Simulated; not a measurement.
# IrCs2Cl6, r2SCAN: a self-consistent calculation at fixed positions

Program: an electronic-structure code (development build), plane waves with its own PAW datasets. The cell is a known structure type with other elements put in, at an estimated volume. It was generated, and needn't be a real material.

## Input

Lengths are in Å, energies in eV and positions fractional. Keys for the starting density, mixing and convergence are left out.

```yaml
crystal:
  lattice:
    - [0.0, 5.065691, 5.065691]
    - [5.065691, 0.0, 5.065691]
    - [5.065691, 5.065691, 0.0]
  atoms:
    - { symbol: Ir, position: [0.0, 0.0, 0.0] }
    - { symbol: Cs, position: [0.25, 0.25, 0.25] }
    - { symbol: Cs, position: [0.75, 0.75, 0.75] }
    - { symbol: Cl, position: [0.7632, 0.2368, 0.2368] }
    - { symbol: Cl, position: [0.2368, 0.7632, 0.2368] }
    - { symbol: Cl, position: [0.2368, 0.7632, 0.7632] }
    - { symbol: Cl, position: [0.7632, 0.2368, 0.7632] }
    - { symbol: Cl, position: [0.2368, 0.2368, 0.7632] }
    - { symbol: Cl, position: [0.7632, 0.7632, 0.2368] }
kpoints:
  mp_grid: { grid: [3, 3, 3], shift: [0.0, 0.0, 0.0] }
magnetization:
  spin_polarized: false
scf:
  occupations: { method: gaussian, width: 0.1188 }
  lower_state_search: "off"
hamiltonian:
  pseudopotentials: { kind: paw }
  xc: r2scan
basis:
  ecutwfc: 500
```

## Result

- Free energy: -29834.8017 eV per cell, -3314.9780 eV per atom (its zero depends on the PAW datasets)
- Energy extrapolated to zero smearing: -29834.7561 eV per cell
- Valence electrons: 77
- k-points at the start of the run: 4
- Spin: not polarised

Electrons near each atom are the smooth valence density's integral over a sphere (radii in Å: Ir 1.40, Cs 1.40, Cl 1.28). The spheres may overlap, only waves up to 11 Å⁻¹ are summed, and the values aren't ionic charges.

| Atom | Electrons |
|---|---|
| Ir 1 | 15.80 |
| Cs 2 | 6.69 |
| Cs 3 | 6.69 |
| Cl 4 | 6.21 |
| Cl 5 | 6.21 |
| Cl 6 | 6.21 |
| Cl 7 | 6.21 |
| Cl 8 | 6.21 |
| Cl 9 | 6.21 |

Long-wave Fourier components of the smooth valence density, as its integral over the cell times exp(-iG·r), in electrons:

| h k l | d, Å | Re | Im |
|---|---|---|---|
| 0 0 1 | 5.849 | 17.3 | 0.00 |
| 0 1 0 | 5.849 | 17.3 | 0.00 |
| 1 0 0 | 5.849 | 17.3 | 0.00 |
| 1 1 1 | 5.849 | 17.3 | 0.00 |
| 0 1 1 | 5.066 | 13.1 | 0.00 |
| 1 0 1 | 5.066 | 13.1 | 0.00 |
| 1 1 0 | 5.066 | 13.1 | 0.00 |
| 1 2 1 | 3.582 | 10.9 | 0.00 |
| 2 1 1 | 3.582 | 10.9 | 0.00 |
| 0 1 -1 | 3.582 | 10.9 | 0.00 |
| 1 0 -1 | 3.582 | 10.9 | 0.00 |
| 1 1 2 | 3.582 | 10.9 | 0.00 |
| 1 -1 0 | 3.582 | 10.9 | 0.00 |
| 0 1 2 | 3.055 | 9.38 | 0.00 |

This state isn't known to be the ground state.
